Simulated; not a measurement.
# Nd2Ir4, RPBE: a self-consistent calculation at fixed positions

Program: an electronic-structure code (development build), plane waves with its own PAW datasets. The cell is a known structure type with other elements put in, then strained and with its atoms displaced. It was generated, and needn't be a real material.

## Input

Lengths are in Å, energies in eV and positions fractional. Keys for the starting density, mixing and convergence are left out.

```yaml
crystal:
  lattice:
    - [-0.0143, 4.047342, 3.970066]
    - [3.990274, -0.12115, 4.076916]
    - [3.742224, 3.906143, 0.126899]
  atoms:
    - { symbol: Nd, position: [0.997931, 0.990803, 0.012205] }
    - { symbol: Nd, position: [0.263684, 0.260625, 0.230672] }
    - { symbol: Ir, position: [0.626975, 0.614293, 0.616642] }
    - { symbol: Ir, position: [0.110601, 0.63055, 0.63334] }
    - { symbol: Ir, position: [0.625576, 0.636608, 0.118618] }
    - { symbol: Ir, position: [0.62629, 0.127892, 0.61903] }
kpoints:
  mp_grid: { grid: [4, 4, 4], shift: [0.5, 0.5, 0.0] }
magnetization:
  spin_polarized: false
scf:
  occupations: { method: fermi_dirac }
  lower_state_search: "off"
hamiltonian:
  pseudopotentials: { kind: paw }
  xc: rpbe
basis:
  ecutwfc: 420
```

## Result

- Free energy: -62478.0206 eV per cell, -10413.0034 eV per atom (its zero depends on the PAW datasets)
- Energy extrapolated to zero smearing: -62477.4542 eV per cell
- Valence electrons: 96
- k-points at the start of the run: 32
- Spin: not polarised

Electrons near each atom are the smooth valence density's integral over a sphere (radii in Å: Nd 1.40, Ir 1.40). The spheres may overlap, only waves up to 11 Å⁻¹ are summed, and the values aren't ionic charges.

| Atom | Electrons |
|---|---|
| Nd 1 | 11.54 |
| Nd 2 | 11.54 |
| Ir 3 | 15.87 |
| Ir 4 | 15.87 |
| Ir 5 | 15.92 |
| Ir 6 | 15.83 |

Long-wave Fourier components of the smooth valence density, as the integral over the cell of the density times exp(-iG·r), in electrons:

| h k l | d, Å | Re | Im |
|---|---|---|---|
| 0 1 0 | 4.752 | -9.68 | 10.0 |
| 1 0 0 | 4.578 | -8.99 | 10.5 |
| 1 1 1 | 4.561 | -10.1 | -8.06 |
| 0 0 1 | 4.365 | -7.90 | 8.41 |
| 1 0 1 | 4.030 | -0.08 | -0.91 |
| 1 1 0 | 3.955 | -0.55 | 2.00 |
| 0 1 1 | 3.862 | 0.57 | -0.51 |
| 1 -1 0 | 2.886 | 12.2 | -1.80 |
| 1 2 1 | 2.850 | 12.1 | -3.20 |
| 2 1 1 | 2.834 | 12.0 | -2.80 |
| 0 1 -1 | 2.812 | 11.7 | 1.57 |
| 1 1 2 | 2.700 | 11.2 | -1.42 |
| 1 0 -1 | 2.684 | 10.9 | -2.50 |
| 1 -1 1 | 2.472 | 18.0 | -15.2 |

This state isn't known to be the ground state. Spin polarisation was switched off, and a magnetic state may lie much lower.
